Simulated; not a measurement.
# NaRhTe2F6, PBE: a self-consistent calculation at fixed positions

Program: an electronic-structure code (development build), plane waves with its own PAW datasets. The cell is a known structure type with other elements put in, at an estimated volume. It was generated, and needn't be a real material.

## Input

Lengths are in Å, energies in eV and positions fractional. Keys for the starting density, mixing and convergence are left out.

```yaml
crystal:
  lattice:
    - [0.0, 4.041775, 4.041775]
    - [4.041775, 0.0, 4.041775]
    - [4.041775, 4.041775, 0.0]
  atoms:
    - { symbol: Na, position: [0.5, 0.5, 0.5] }
    - { symbol: Rh, position: [0.0, 0.0, 0.0] }
    - { symbol: Te, position: [0.25, 0.25, 0.25] }
    - { symbol: Te, position: [0.75, 0.75, 0.75] }
    - { symbol: F, position: [0.766, 0.234, 0.234] }
    - { symbol: F, position: [0.234, 0.766, 0.234] }
    - { symbol: F, position: [0.234, 0.766, 0.766] }
    - { symbol: F, position: [0.766, 0.234, 0.766] }
    - { symbol: F, position: [0.234, 0.234, 0.766] }
    - { symbol: F, position: [0.766, 0.766, 0.234] }
kpoints:
  mp_grid: { grid: [4, 4, 4], shift: [0.0, 0.0, 0.0] }
magnetization:
  spin_polarized: false
scf:
  occupations: { method: fermi_dirac, width: 0.071 }
  lower_state_search: "off"
hamiltonian:
  pseudopotentials: { kind: paw }
  xc: pbe
basis:
  ecutwfc: 420
```

## Result

- Free energy: -26692.8298 eV per cell, -2669.2830 eV per atom (its zero depends on the PAW datasets)
- Energy extrapolated to zero smearing: -26692.7509 eV per cell
- Valence electrons: 100
- k-points at the start of the run: 8
- Spin: not polarised

Electrons near each atom are the smooth valence density's integral over a sphere (radii in Å: Na 1.40, Rh 1.40, Te 1.40, F 0.96). The spheres may overlap, only waves up to 11 Å⁻¹ are summed, and the values aren't ionic charges.

| Atom | Electrons |
|---|---|
| Na 1 | 8.76 |
| Rh 2 | 17.48 |
| Te 3 | 13.76 |
| Te 4 | 13.76 |
| F 5 | 6.73 |
| F 6 | 6.73 |
| F 7 | 6.73 |
| F 8 | 6.73 |
| F 9 | 6.73 |
| F 10 | 6.73 |

Long-wave Fourier components of the smooth valence density, as its integral over the cell times exp(-iG·r), in electrons:

| h k l | d, Å | Re | Im |
|---|---|---|---|
| 0 0 1 | 4.667 | 9.69 | 0.00 |
| 0 1 0 | 4.667 | 9.69 | 0.00 |
| 1 0 0 | 4.667 | 9.69 | 0.00 |
| 1 1 1 | 4.667 | 9.69 | 0.00 |
| 0 1 1 | 4.042 | 9.62 | 0.00 |
| 1 0 1 | 4.042 | 9.62 | 0.00 |
| 1 1 0 | 4.042 | 9.62 | 0.00 |
| 0 1 -1 | 2.858 | 24.3 | 0.00 |
| 1 0 -1 | 2.858 | 24.3 | 0.00 |
| 1 1 2 | 2.858 | 24.3 | 0.00 |
| 1 2 1 | 2.858 | 24.3 | 0.00 |
| 1 -1 0 | 2.858 | 24.3 | 0.00 |
| 2 1 1 | 2.858 | 24.3 | 0.00 |
| 0 1 2 | 2.437 | 1.73 | 0.00 |

This state isn't known to be the ground state.
